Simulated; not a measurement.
# La4Si4, PBE: a self-consistent calculation at fixed positions

Program: an electronic-structure code (development build), plane waves with its own PAW datasets. The cell is a known structure type with other elements put in, then strained and with its atoms displaced. It was generated, and needn't be a real material.

## Input

Lengths are in Å, energies in eV and positions fractional. Keys for the starting density, mixing and convergence are left out.

```yaml
crystal:
  lattice:
    - [4.790419, 0.03317, -0.034686]
    - [2.345726, -7.05915, -0.025012]
    - [0.051745, -0.007669, -7.131902]
  atoms:
    - { symbol: La, position: [0.449149, 0.136248, 0.760746] }
    - { symbol: La, position: [0.550797, 0.89478, 0.287047] }
    - { symbol: Si, position: [0.110575, 0.799104, 0.954203] }
    - { symbol: Si, position: [0.94355, 0.203544, 0.438824] }
    - { symbol: Si, position: [0.922687, 0.222237, 0.051922] }
    - { symbol: Si, position: [0.107523, 0.800738, 0.529683] }
    - { symbol: La, position: [0.760856, 0.546545, 0.740992] }
    - { symbol: La, position: [0.3315, 0.452883, 0.265526] }
kpoints:
  mp_grid: { grid: [4, 3, 3], shift: [0.0, 0.5, 0.5] }
magnetization:
  spin_polarized: false
scf:
  occupations: { method: fermi_dirac }
  lower_state_search: "off"
hamiltonian:
  pseudopotentials: { kind: paw }
  xc: pbe
basis:
  ecutwfc: 420
```

## Result

- Free energy: -27547.6769 eV per cell, -3443.4596 eV per atom (its zero depends on the PAW datasets)
- Energy extrapolated to zero smearing: -27547.5754 eV per cell
- Valence electrons: 60
- k-points at the start of the run: 19
- Spin: not polarised

Electrons near each atom are the smooth valence density's integral over a sphere (radii in Å: La 1.40, Si 1.40). The spheres may overlap, only waves up to 11 Å⁻¹ are summed, and the values aren't ionic charges.

| Atom | Electrons |
|---|---|
| La 1 | 8.14 |
| La 2 | 8.18 |
| Si 3 | 2.92 |
| Si 4 | 3.08 |
| Si 5 | 3.05 |
| Si 6 | 3.09 |
| La 7 | 8.16 |
| La 8 | 8.17 |

Long-wave Fourier components of the smooth valence density, as its integral over the cell times exp(-iG·r), in electrons:

| h k l | d, Å | Re | Im |
|---|---|---|---|
| 0 0 1 | 7.131 | -2.85 | -0.51 |
| 0 1 0 | 7.075 | -0.70 | -1.40 |
| 0 1 1 | 5.029 | 2.44 | -2.43 |
| 0 1 -1 | 5.017 | -2.92 | -0.59 |
| 1 0 0 | 4.556 | -7.66 | -0.24 |
| 1 1 0 | 4.518 | -6.21 | 0.26 |
| 1 0 1 | 3.862 | -5.07 | 2.43 |
| 1 1 1 | 3.841 | 5.53 | -2.58 |
| 1 0 -1 | 3.817 | 7.00 | -2.65 |
| 1 1 -1 | 3.792 | -3.70 | 3.22 |
| 0 0 2 | 3.566 | -14.2 | 3.93 |
| 0 2 0 | 3.538 | 3.31 | 0.42 |
| 1 -1 0 | 3.384 | -1.71 | -1.68 |
| 1 2 0 | 3.338 | -2.75 | 0.21 |

This state isn't known to be the ground state.
